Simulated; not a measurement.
# P4Cu2Y2, PBE: a self-consistent calculation at fixed positions

Program: an electronic-structure code (development build), plane waves with its own PAW datasets. The cell is strained, with displaced atoms. It was generated, and needn't be a real material.

## Input

Lengths are in Å, energies in eV and positions fractional. Keys for the starting density, mixing and convergence are left out.

```yaml
crystal:
  lattice:
    - [2.706252, 2.738778, -0.002269]
    - [2.713968, -2.746411, -0.000842]
    - [0.005701, 0.002587, -9.946853]
  atoms:
    - { symbol: P, position: [0.240321, 0.253707, 0.98498] }
    - { symbol: P, position: [0.781223, 0.719359, 0.975681] }
    - { symbol: Cu, position: [0.241955, 0.265171, 0.490409] }
    - { symbol: Cu, position: [0.723723, 0.728292, 0.50668] }
    - { symbol: "Y", position: [0.255124, 0.751037, 0.763556] }
    - { symbol: "Y", position: [0.73839, 0.288575, 0.236673] }
    - { symbol: P, position: [0.313931, 0.747862, 0.326162] }
    - { symbol: P, position: [0.728048, 0.223181, 0.662278] }
kpoints:
  mp_grid: { grid: [5, 5, 2], shift: [0.5, 0.5, 0.5] }
magnetization:
  spin_polarized: false
scf:
  occupations: { method: fermi_dirac }
  lower_state_search: "off"
hamiltonian:
  pseudopotentials: { kind: paw }
  xc: pbe
basis:
  ecutwfc: 420
```

## Result

- Free energy: -23976.5802 eV per cell, -2997.0725 eV per atom (its zero depends on the PAW datasets)
- Energy extrapolated to zero smearing: -23976.5403 eV per cell
- Valence electrons: 80
- k-points at the start of the run: 25
- Spin: not polarised

Electrons near each atom are the smooth valence density's integral over a sphere (radii in Å: P 1.39, Cu 1.40, Y 1.40). The spheres may overlap, only waves up to 11 Å⁻¹ are summed, and the values aren't ionic charges.

| Atom | Electrons |
|---|---|
| P 1 | 4.31 |
| P 2 | 4.35 |
| Cu 3 | 18.55 |
| Cu 4 | 18.63 |
| Y 5 | 8.92 |
| Y 6 | 8.89 |
| P 7 | 4.66 |
| P 8 | 4.63 |

Long-wave Fourier components of the smooth valence density, as its integral over the cell times exp(-iG·r), in electrons:

| h k l | d, Å | Re | Im |
|---|---|---|---|
| 0 0 1 | 9.947 | -30.6 | 0.64 |
| 0 0 2 | 4.973 | 21.1 | 2.08 |
| 0 1 0 | 3.861 | -5.45 | 0.17 |
| 1 0 0 | 3.850 | -3.34 | -0.11 |
| 0 1 1 | 3.600 | -6.97 | 2.10 |
| 0 1 -1 | 3.599 | 12.5 | -1.71 |
| 1 0 1 | 3.592 | 9.62 | 0.65 |
| 1 0 -1 | 3.589 | -3.62 | -0.95 |
| 0 0 3 | 3.316 | -24.7 | 1.15 |
| 0 1 2 | 3.050 | -4.77 | -0.74 |
| 0 1 -2 | 3.049 | -0.52 | -0.30 |
| 1 0 2 | 3.046 | 7.46 | 0.06 |
| 1 0 -2 | 3.043 | -7.66 | -0.13 |
| 1 -1 0 | 2.743 | 18.7 | 1.32 |

This state isn't known to be the ground state.
